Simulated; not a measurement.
# CH3F, r2SCAN: a self-consistent calculation at fixed positions

Program: an electronic-structure code (development build), plane waves with its own PAW datasets. The system is an isolated atom, molecule or cluster in a periodic box.

## Input

Lengths are in Å, energies in eV and positions fractional. Keys for the starting density, mixing and convergence are left out.

```yaml
crystal:
  lattice:
    - [10.347071, 0.0, 0.0]
    - [0.0, 9.886726, 0.0]
    - [0.0, 0.0, 10.089456]
  atoms:
    - { symbol: C, position: [0.523652169, 0.467964745, 0.490613748] }
    - { symbol: H, position: [0.592616779, 0.426351781, 0.417784982] }
    - { symbol: H, position: [0.537265441, 0.573648219, 0.485473137] }
    - { symbol: F, position: [0.407383221, 0.439072385, 0.454818681] }
    - { symbol: H, position: [0.543602146, 0.428660439, 0.582215018] }
kpoints:
  mp_grid: { grid: [1, 1, 1], shift: [0.0, 0.0, 0.0] }
magnetization:
  spin_polarized: false
scf:
  occupations: { method: gaussian, width: 0.021 }
  lower_state_search: "off"
hamiltonian:
  pseudopotentials: { kind: paw }
  xc: r2scan
basis:
  ecutwfc: 500
```

## Result

- Free energy: -1108.8813 eV per cell, -221.7763 eV per atom (its zero depends on the PAW datasets)
- Energy extrapolated to zero smearing: -1108.8813 eV per cell
- Valence electrons: 14
- k-points at the start of the run: 1
- Spin: not polarised

Electrons near each atom are the smooth valence density's integral over a sphere (radii in Å: C 1.06, H 0.66, F 0.96). The spheres may overlap, only waves up to 11 Å⁻¹ are summed, and the values aren't ionic charges.

| Atom | Electrons |
|---|---|
| C 1 | 5.31 |
| H 2 | 0.88 |
| H 3 | 0.94 |
| F 4 | 6.96 |
| H 5 | 0.98 |

Long-wave Fourier components of the smooth valence density, as its integral over the cell times exp(-iG·r), in electrons:

| h k l | d, Å | Re | Im |
|---|---|---|---|
| 1 0 0 | 10.347 | -12.1 | -2.31 |
| 0 0 1 | 10.089 | -13.0 | -2.27 |
| 0 1 0 | 9.887 | -12.6 | -3.76 |
| 1 0 1 | 7.224 | 10.4 | 4.04 |
| 1 0 -1 | 7.224 | 12.1 | 0.39 |
| 1 1 0 | 7.148 | 9.88 | 5.25 |
| 1 -1 0 | 7.148 | 12.0 | -1.04 |
| 0 1 1 | 7.062 | 11.0 | 5.49 |
| 0 1 -1 | 7.062 | 12.5 | 1.40 |
| 1 1 1 | 5.833 | -7.78 | -6.20 |
| 1 1 -1 | 5.833 | -10.5 | -3.57 |
| 1 -1 1 | 5.833 | -11.0 | -1.12 |
| 1 -1 -1 | 5.833 | -11.4 | 2.85 |
| 2 0 0 | 5.173 | 7.44 | 3.39 |

This state isn't known to be the ground state.
